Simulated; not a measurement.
# PbClO4F, a composed functional: a self-consistent calculation at fixed positions

Program: an electronic-structure code (development build), plane waves with its own PAW datasets. The cell is a crystal's, with a point defect. It was generated, and needn't be a real material.

## Input

Lengths are in Å, energies in eV and positions fractional. Keys for the starting density, mixing and convergence are left out.

```yaml
crystal:
  lattice:
    - [0.036821, 4.030048, 4.00359]
    - [3.947139, 0.02608, 4.014332]
    - [3.892382, 3.986031, 0.080837]
  atoms:
    - { symbol: Pb, position: [0.49432, 0.507754, 0.497397] }
    - { symbol: Cl, position: [0.003767, 0.986971, 0.013709] }
    - { symbol: O, position: [0.128571, 0.13076, 0.11572] }
    - { symbol: O, position: [0.632647, 0.124501, 0.125075] }
    - { symbol: O, position: [0.122716, 0.123568, 0.625773] }
    - { symbol: O, position: [0.103255, 0.635464, 0.129723] }
    - { symbol: F, position: [0.798736, 0.580958, 0.836664] }
kpoints:
  mp_grid: { grid: [4, 4, 4], shift: [0.0, 0.5, 0.5] }
magnetization:
  spin_polarized: false
scf:
  occupations: { method: fermi_dirac }
  lower_state_search: "off"
hamiltonian:
  pseudopotentials: { kind: paw }
  xc: { exchange: r2scan, correlation: pbe }
basis:
  ecutwfc: 500
```

## Result

- Free energy: -16072.2879 eV per cell, -2296.0411 eV per atom (its zero depends on the PAW datasets)
- Energy extrapolated to zero smearing: -16072.2860 eV per cell
- Valence electrons: 52
- k-points at the start of the run: 32
- Spin: not polarised

Electrons near each atom are the smooth valence density's integral over a sphere (radii in Å: Pb 1.40, Cl 1.28, O 0.95, F 0.96). The spheres may overlap, only waves up to 11 Å⁻¹ are summed, and the values aren't ionic charges.

| Atom | Electrons |
|---|---|
| Pb 1 | 11.48 |
| Cl 2 | 7.39 |
| O 3 | 5.51 |
| O 4 | 5.54 |
| O 5 | 5.49 |
| O 6 | 5.62 |
| F 7 | 6.65 |

Long-wave Fourier components of the smooth valence density, as its integral over the cell times exp(-iG·r), in electrons:

| h k l | d, Å | Re | Im |
|---|---|---|---|
| 1 1 1 | 4.621 | 3.50 | 0.91 |
| 0 1 0 | 4.582 | -3.34 | -3.20 |
| 1 0 0 | 4.563 | 4.76 | -0.92 |
| 0 0 1 | 4.497 | 5.63 | -2.18 |
| 1 0 1 | 3.994 | 10.1 | 4.90 |
| 1 1 0 | 3.967 | 8.42 | -4.25 |
| 0 1 1 | 3.901 | 8.29 | -3.44 |
| 2 1 1 | 2.840 | 14.9 | 0.98 |
| 1 2 1 | 2.814 | 11.1 | 5.18 |
| 1 -1 0 | 2.797 | 10.6 | -5.54 |
| 0 1 -1 | 2.790 | 9.16 | 5.12 |
| 1 1 2 | 2.784 | 14.4 | -2.39 |
| 1 0 -1 | 2.749 | 14.3 | 2.02 |
| 2 2 1 | 2.416 | -12.8 | 8.42 |

This state isn't known to be the ground state.
